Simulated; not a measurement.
# Cr8Eu4, PBE: a self-consistent calculation at fixed positions

Program: an electronic-structure code (development build), plane waves with its own PAW datasets. The cell is a known structure type with other elements put in, then strained and with its atoms displaced. It was generated, and needn't be a real material.

## Input

Lengths are in Å, energies in eV and positions fractional. Keys for the starting density, mixing and convergence are left out.

```yaml
crystal:
  lattice:
    - [3.026507, 5.205817, -0.07289]
    - [-3.035861, 5.211218, -0.069594]
    - [-0.005325, -0.132935, 9.672436]
  atoms:
    - { symbol: Cr, position: [0.820149, 0.804977, 0.250179] }
    - { symbol: Cr, position: [0.176963, 0.634375, 0.755298] }
    - { symbol: Cr, position: [0.312127, 0.84261, 0.262789] }
    - { symbol: Cr, position: [0.185968, 0.170646, 0.780376] }
    - { symbol: Cr, position: [0.843039, 0.351225, 0.263085] }
    - { symbol: Cr, position: [0.707609, 0.192232, 0.723704] }
    - { symbol: Eu, position: [0.304193, 0.338433, 0.069021] }
    - { symbol: Eu, position: [0.659944, 0.676744, 0.564129] }
    - { symbol: Eu, position: [0.365906, 0.306798, 0.454321] }
    - { symbol: Eu, position: [0.624186, 0.723161, 0.932227] }
    - { symbol: Cr, position: [0.991758, 0.987433, 0.997295] }
    - { symbol: Cr, position: [0.021992, 0.985262, 0.509335] }
kpoints:
  mp_grid: { grid: [4, 4, 2], shift: [0.5, 0.5, 0.5] }
magnetization:
  spin_polarized: false
scf:
  occupations: { method: fermi_dirac }
  lower_state_search: "off"
hamiltonian:
  pseudopotentials: { kind: paw }
  xc: pbe
basis:
  ecutwfc: 420
```

## Result

- Free energy: -62045.5765 eV per cell, -5170.4647 eV per atom (its zero depends on the PAW datasets)
- Energy extrapolated to zero smearing: -62043.5581 eV per cell
- Valence electrons: 180
- k-points at the start of the run: 16
- Spin: not polarised

Electrons near each atom are the smooth valence density's integral over a sphere (radii in Å: Cr 1.40, Eu 1.40). The spheres may overlap, only waves up to 11 Å⁻¹ are summed, and the values aren't ionic charges.

| Atom | Electrons |
|---|---|
| Cr 1 | 12.86 |
| Cr 2 | 12.85 |
| Cr 3 | 12.84 |
| Cr 4 | 12.91 |
| Cr 5 | 12.84 |
| Cr 6 | 12.90 |
| Eu 7 | 14.66 |
| Eu 8 | 14.67 |
| Eu 9 | 14.66 |
| Eu 10 | 14.67 |
| Cr 11 | 12.82 |
| Cr 12 | 12.88 |

Long-wave Fourier components of the smooth valence density, as its integral over the cell times exp(-iG·r), in electrons:

| h k l | d, Å | Re | Im |
|---|---|---|---|
| 0 0 1 | 9.670 | -2.36 | 2.30 |
| 0 1 0 | 5.243 | 9.42 | 2.25 |
| 1 0 0 | 5.235 | 7.63 | -3.46 |
| 1 1 0 | 5.207 | 3.52 | -3.08 |
| 0 0 2 | 4.835 | -8.14 | 1.75 |
| 1 1 -1 | 4.638 | -1.17 | -4.68 |
| 0 1 -1 | 4.634 | -3.90 | 2.31 |
| 1 0 -1 | 4.633 | 0.26 | -3.83 |
| 0 1 1 | 4.585 | 7.22 | 2.82 |
| 1 0 1 | 4.576 | 7.44 | -7.29 |
| 1 1 1 | 4.533 | -10.6 | 4.51 |
| 1 1 -2 | 3.592 | -12.7 | 7.59 |
| 1 0 -2 | 3.578 | -14.1 | -2.11 |
| 0 1 -2 | 3.577 | 7.60 | -2.89 |

This state isn't known to be the ground state.
